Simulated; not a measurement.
# I6Tl2Re2, r2SCAN: a self-consistent calculation at fixed positions

Program: an electronic-structure code (development build), plane waves with its own PAW datasets. The cell is a slab in vacuum. It was generated, and needn't be a real material.

## Input

Lengths are in Å, energies in eV and positions fractional. Keys for the starting density, mixing and convergence are left out.

```yaml
crystal:
  lattice:
    - [11.484918, 0.0, 0.0]
    - [-0.015298, -7.422184, 0.0]
    - [0.0, 0.0, 20.67759394]
  atoms:
    - { symbol: I, position: [0.763261, 0.281567, 0.55563037] }
    - { symbol: I, position: [0.256562, 0.994518, 0.58892703] }
    - { symbol: Tl, position: [0.750641, 0.512871, 0.41107297] }
    - { symbol: Tl, position: [0.261294, 0.584317, 0.5212095] }
    - { symbol: I, position: [0.955086, 0.793243, 0.49853339] }
    - { symbol: I, position: [0.446535, 0.33057, 0.43774899] }
    - { symbol: I, position: [0.063599, 0.313355, 0.4371285] }
    - { symbol: I, position: [0.565658, 0.796309, 0.49571918] }
    - { symbol: Re, position: [0.010855, 0.118647, 0.57474374] }
    - { symbol: Re, position: [0.519651, 0.128179, 0.56717883] }
kpoints:
  mp_grid: { grid: [2, 3, 1], shift: [0.0, 0.5, 0.0] }
magnetization:
  spin_polarized: false
scf:
  occupations: { method: fermi_dirac, width: 0.1396 }
  lower_state_search: "off"
hamiltonian:
  pseudopotentials: { kind: paw }
  xc: r2scan
efield:
  axis: 3
  dipole_correction: true
basis:
  ecutwfc: 500
```

## Result

- Free energy: -89836.9514 eV per cell, -8983.6951 eV per atom (its zero depends on the PAW datasets)
- Energy extrapolated to zero smearing: -89836.5970 eV per cell
- Valence electrons: 158
- k-points at the start of the run: 4
- Spin: not polarised

Electrons near each atom are the smooth valence density's integral over a sphere (radii in Å: I 1.40, Tl 1.40, Re 1.40). The spheres may overlap, only waves up to 11 Å⁻¹ are summed, and the values aren't ionic charges.

| Atom | Electrons |
|---|---|
| I 1 | 15.00 |
| I 2 | 15.02 |
| Tl 3 | 11.09 |
| Tl 4 | 11.12 |
| I 5 | 15.02 |
| I 6 | 15.02 |
| I 7 | 15.01 |
| I 8 | 15.03 |
| Re 9 | 13.02 |
| Re 10 | 13.02 |

Long-wave Fourier components of the smooth valence density, as its integral over the cell times exp(-iG·r), in electrons:

| h k l | d, Å | Re | Im |
|---|---|---|---|
| 0 0 1 | 20.678 | -145 | 8.80 |
| 1 0 0 | 11.485 | 0.32 | 0.04 |
| 0 0 2 | 10.339 | 110 | -15.0 |
| 1 0 1 | 10.040 | 6.32 | 0.24 |
| 1 0 -1 | 10.040 | -6.44 | -1.62 |
| 1 0 2 | 7.684 | -9.76 | 0.81 |
| 1 0 -2 | 7.684 | 8.59 | 3.83 |
| 0 1 0 | 7.422 | 5.56 | -24.6 |
| 0 1 1 | 6.986 | -1.91 | 44.4 |
| 0 1 -1 | 6.986 | -6.66 | -4.80 |
| 0 0 3 | 6.893 | -63.4 | 17.0 |
| 1 -1 0 | 6.240 | 0.98 | -10.6 |
| 1 1 0 | 6.228 | 2.51 | -12.1 |
| 0 1 2 | 6.029 | -2.91 | -47.9 |

This state isn't known to be the ground state.
